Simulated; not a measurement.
# Sn4Pd4Pr4, PBE: a self-consistent calculation at fixed positions

Program: an electronic-structure code (development build), plane waves with its own PAW datasets. The cell is a known structure type with other elements put in, then strained and with its atoms displaced. It was generated, and needn't be a real material.

## Input

Lengths are in Å, energies in eV and positions fractional. Keys for the starting density, mixing and convergence are left out.

```yaml
crystal:
  lattice:
    - [7.409779, 0.100824, -0.075535]
    - [0.063812, 4.683128, 0.026096]
    - [-0.081928, 0.044723, 7.820725]
  atoms:
    - { symbol: Sn, position: [0.298468, 0.273405, 0.389294] }
    - { symbol: Sn, position: [0.214616, 0.745475, 0.880908] }
    - { symbol: Sn, position: [0.785708, 0.301433, 0.096407] }
    - { symbol: Sn, position: [0.716188, 0.734987, 0.562807] }
    - { symbol: Pd, position: [0.187117, 0.301304, 0.07619] }
    - { symbol: Pd, position: [0.309793, 0.748372, 0.58517] }
    - { symbol: Pd, position: [0.688298, 0.227757, 0.40991] }
    - { symbol: Pd, position: [0.778827, 0.75762, 0.925579] }
    - { symbol: Pr, position: [0.993896, 0.282355, 0.68514] }
    - { symbol: Pr, position: [0.488482, 0.736813, 0.240556] }
    - { symbol: Pr, position: [0.490743, 0.281214, 0.809656] }
    - { symbol: Pr, position: [0.985057, 0.708883, 0.300311] }
kpoints:
  mp_grid: { grid: [3, 4, 3], shift: [0.0, 0.5, 0.5] }
magnetization:
  spin_polarized: false
scf:
  occupations: { method: fermi_dirac }
  lower_state_search: "off"
hamiltonian:
  pseudopotentials: { kind: paw }
  xc: pbe
basis:
  ecutwfc: 420
```

## Result

- Free energy: -79732.1631 eV per cell, -6644.3469 eV per atom (its zero depends on the PAW datasets)
- Energy extrapolated to zero smearing: -79731.3433 eV per cell
- Valence electrons: 180
- k-points at the start of the run: 18
- Spin: not polarised

Electrons near each atom are the smooth valence density's integral over a sphere (radii in Å: Sn 1.40, Pd 1.40, Pr 1.40). The spheres may overlap, only waves up to 11 Å⁻¹ are summed, and the values aren't ionic charges.

| Atom | Electrons |
|---|---|
| Sn 1 | 12.55 |
| Sn 2 | 12.53 |
| Sn 3 | 12.54 |
| Sn 4 | 12.56 |
| Pd 5 | 17.39 |
| Pd 6 | 17.46 |
| Pd 7 | 17.50 |
| Pd 8 | 17.31 |
| Pr 9 | 10.43 |
| Pr 10 | 10.53 |
| Pr 11 | 10.43 |
| Pr 12 | 10.51 |

Long-wave Fourier components of the smooth valence density, as its integral over the cell times exp(-iG·r), in electrons:

| h k l | d, Å | Re | Im |
|---|---|---|---|
| 0 0 1 | 7.819 | -3.62 | -3.61 |
| 1 0 0 | 7.407 | -3.87 | 1.26 |
| 1 0 -1 | 5.434 | 11.1 | -1.12 |
| 1 0 1 | 5.322 | 20.3 | 0.25 |
| 0 1 0 | 4.682 | -15.1 | 1.62 |
| 0 1 1 | 4.038 | -25.6 | -0.29 |
| 1 1 0 | 4.007 | -4.50 | 2.45 |
| 0 1 -1 | 3.996 | 15.6 | -6.56 |
| 0 0 2 | 3.909 | 17.2 | 6.88 |
| 1 -1 0 | 3.909 | -3.07 | 5.93 |
| 2 0 0 | 3.703 | -46.8 | 0.41 |
| 1 1 -1 | 3.568 | -16.4 | -4.86 |
| 1 1 1 | 3.564 | -10.9 | 5.34 |
| 1 -1 -1 | 3.526 | 12.8 | 0.31 |

This state isn't known to be the ground state.
